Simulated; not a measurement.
# MnNbF6, r2SCAN: a self-consistent calculation at fixed positions

Program: an electronic-structure code (development build), plane waves with its own PAW datasets. The cell matches entry 1507759 of the Crystallography Open Database, at 1.032 times its volume per atom.

## Input

Lengths are in Å, energies in eV and positions fractional. Keys for the starting density, mixing and convergence are left out.

```yaml
crystal:
  lattice:
    - [2.72049807, 1.57068474, 4.84957957]
    - [-2.72049807, 1.57068474, 4.84957957]
    - [0.0, -3.14135938, 4.84957957]
  atoms:
    - { symbol: Mn, position: [0.5, 0.5, 0.5], spin: 4.5 }
    - { symbol: Nb, position: [0.0, 0.0, 0.0], spin: 1.0 }
    - { symbol: F, position: [0.3427, 0.1392, 0.7608] }
    - { symbol: F, position: [0.7608, 0.3427, 0.1392] }
    - { symbol: F, position: [0.1392, 0.7608, 0.3427] }
    - { symbol: F, position: [0.6573, 0.8608, 0.2392] }
    - { symbol: F, position: [0.2392, 0.6573, 0.8608] }
    - { symbol: F, position: [0.8608, 0.2392, 0.6573] }
kpoints:
  mp_grid: { grid: [4, 4, 4], shift: [0.5, 0.5, 0.5] }
magnetization:
  spin_polarized: true
scf:
  occupations: { method: fermi_dirac }
hamiltonian:
  pseudopotentials: { kind: paw }
  xc: r2scan
basis:
  ecutwfc: 500
```

## Result

- Free energy: -13333.7008 eV per cell, -1666.7126 eV per atom (its zero depends on the PAW datasets)
- Energy extrapolated to zero smearing: -13333.6834 eV per cell
- Valence electrons: 70
- k-points at the start of the run: 32 (the crystal's symmetry wasn't imposed)
- Spin: collinear
- Total spin moment of the cell: about 4.0 μB

Electrons near each atom are the smooth valence density's integral over a sphere (radii in Å: Mn 1.40, Nb 1.40, F 0.96). The spheres may overlap, only waves up to 11 Å⁻¹ are summed, and the values aren't ionic charges. The spin moments are the program's own, from other spheres that don't overlap.

| Atom | Electrons | Spin moment, μB |
|---|---|---|
| Mn 1 | 13.96 | 4.26 |
| Nb 2 | 11.67 | -0.48 |
| F 3 | 6.77 | 0.00 |
| F 4 | 6.76 | 0.02 |
| F 5 | 6.76 | 0.02 |
| F 6 | 6.77 | 0.00 |
| F 7 | 6.76 | 0.02 |
| F 8 | 6.76 | 0.02 |

Long-wave Fourier components of the smooth valence density, as the integral over the cell of the density times exp(-iG·r), in electrons:

| h k l | d, Å | Re | Im |
|---|---|---|---|
| 1 1 1 | 4.850 | -1.26 | 0.00 |
| 0 0 1 | 4.483 | -1.12 | 0.00 |
| 1 0 0 | 4.483 | -1.18 | 0.00 |
| 0 1 0 | 4.483 | -1.16 | 0.00 |
| 1 1 0 | 3.955 | 27.4 | 0.00 |
| 1 0 1 | 3.955 | 27.4 | 0.00 |
| 0 1 1 | 3.955 | 27.5 | 0.00 |
| 2 1 1 | 2.879 | 9.91 | 0.00 |
| 1 2 1 | 2.879 | 9.95 | 0.00 |
| 1 1 2 | 2.879 | 10.1 | 0.00 |
| 1 0 -1 | 2.720 | 2.13 | 0.00 |
| 0 1 -1 | 2.720 | 2.12 | 0.00 |
| 1 -1 0 | 2.720 | 2.07 | 0.00 |
| 2 2 1 | 2.476 | -4.92 | 0.00 |

This state isn't known to be the ground state.
